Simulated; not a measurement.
# F6Cs2MnK, PBE: a self-consistent calculation at fixed positions

Program: an electronic-structure code (development build), plane waves with its own PAW datasets. The cell is strained, with displaced atoms. It was generated, and needn't be a real material.

## Input

Lengths are in Å, energies in eV and positions fractional. Keys for the starting density, mixing and convergence are left out.

```yaml
crystal:
  lattice:
    - [0.031196, 6.072929, -0.007408]
    - [6.108672, 0.031196, 0.007087]
    - [3.064739, 3.057493, -4.443839]
  atoms:
    - { symbol: F, position: [0.214306, 0.213035, 0.562113] }
    - { symbol: F, position: [0.78696, 0.789439, 0.425736] }
    - { symbol: F, position: [0.211449, 0.210923, 0.004275] }
    - { symbol: F, position: [0.205795, 0.782297, 0.012238] }
    - { symbol: F, position: [0.78758, 0.800455, 0.999051] }
    - { symbol: F, position: [0.795135, 0.211929, 0.986623] }
    - { symbol: Cs, position: [0.247784, 0.744996, 0.503867] }
    - { symbol: Cs, position: [0.760986, 0.254099, 0.492238] }
    - { symbol: Mn, position: [0.995926, 0.004298, 0.996008] }
    - { symbol: K, position: [0.495663, 0.495209, 0.006634] }
kpoints:
  mp_grid: { grid: [4, 4, 4], shift: [0.5, 0.0, 0.5] }
magnetization:
  spin_polarized: false
scf:
  occupations: { method: fermi_dirac }
  lower_state_search: "off"
hamiltonian:
  pseudopotentials: { kind: paw }
  xc: pbe
basis:
  ecutwfc: 420
```

## Result

- Free energy: -21636.6686 eV per cell, -2163.6669 eV per atom (its zero depends on the PAW datasets)
- Energy extrapolated to zero smearing: -21636.4816 eV per cell
- Valence electrons: 84
- k-points at the start of the run: 32
- Spin: not polarised

Electrons near each atom are the smooth valence density's integral over a sphere (radii in Å: F 0.96, Cs 1.40, Mn 1.40, K 1.40). The spheres may overlap, only waves up to 11 Å⁻¹ are summed, and the values aren't ionic charges.

| Atom | Electrons |
|---|---|
| F 1 | 6.72 |
| F 2 | 6.72 |
| F 3 | 6.74 |
| F 4 | 6.74 |
| F 5 | 6.77 |
| F 6 | 6.78 |
| Cs 7 | 6.72 |
| Cs 8 | 6.72 |
| Mn 9 | 16.42 |
| K 10 | 7.94 |

Long-wave Fourier components of the smooth valence density, as its integral over the cell times exp(-iG·r), in electrons:

| h k l | d, Å | Re | Im |
|---|---|---|---|
| 0 1 0 | 5.040 | 14.9 | -0.65 |
| 0 1 1 | 5.029 | 15.3 | 0.06 |
| 1 0 1 | 5.020 | 13.7 | 0.76 |
| 1 0 0 | 5.008 | 15.8 | 0.06 |
| 0 0 1 | 4.444 | 22.1 | -0.63 |
| 1 1 1 | 4.329 | 22.6 | 1.56 |
| 1 -1 0 | 4.285 | 22.6 | 1.69 |
| 1 1 2 | 3.101 | 12.9 | 0.48 |
| 1 1 0 | 3.101 | 13.5 | 0.73 |
| 1 -1 1 | 3.090 | 12.8 | 0.53 |
| 1 -1 -1 | 3.079 | 13.5 | 1.35 |
| 0 2 1 | 3.054 | 13.7 | 0.56 |
| 2 0 1 | 3.036 | 12.9 | 0.99 |
| 0 1 -1 | 2.668 | 3.39 | -0.58 |

This state isn't known to be the ground state.
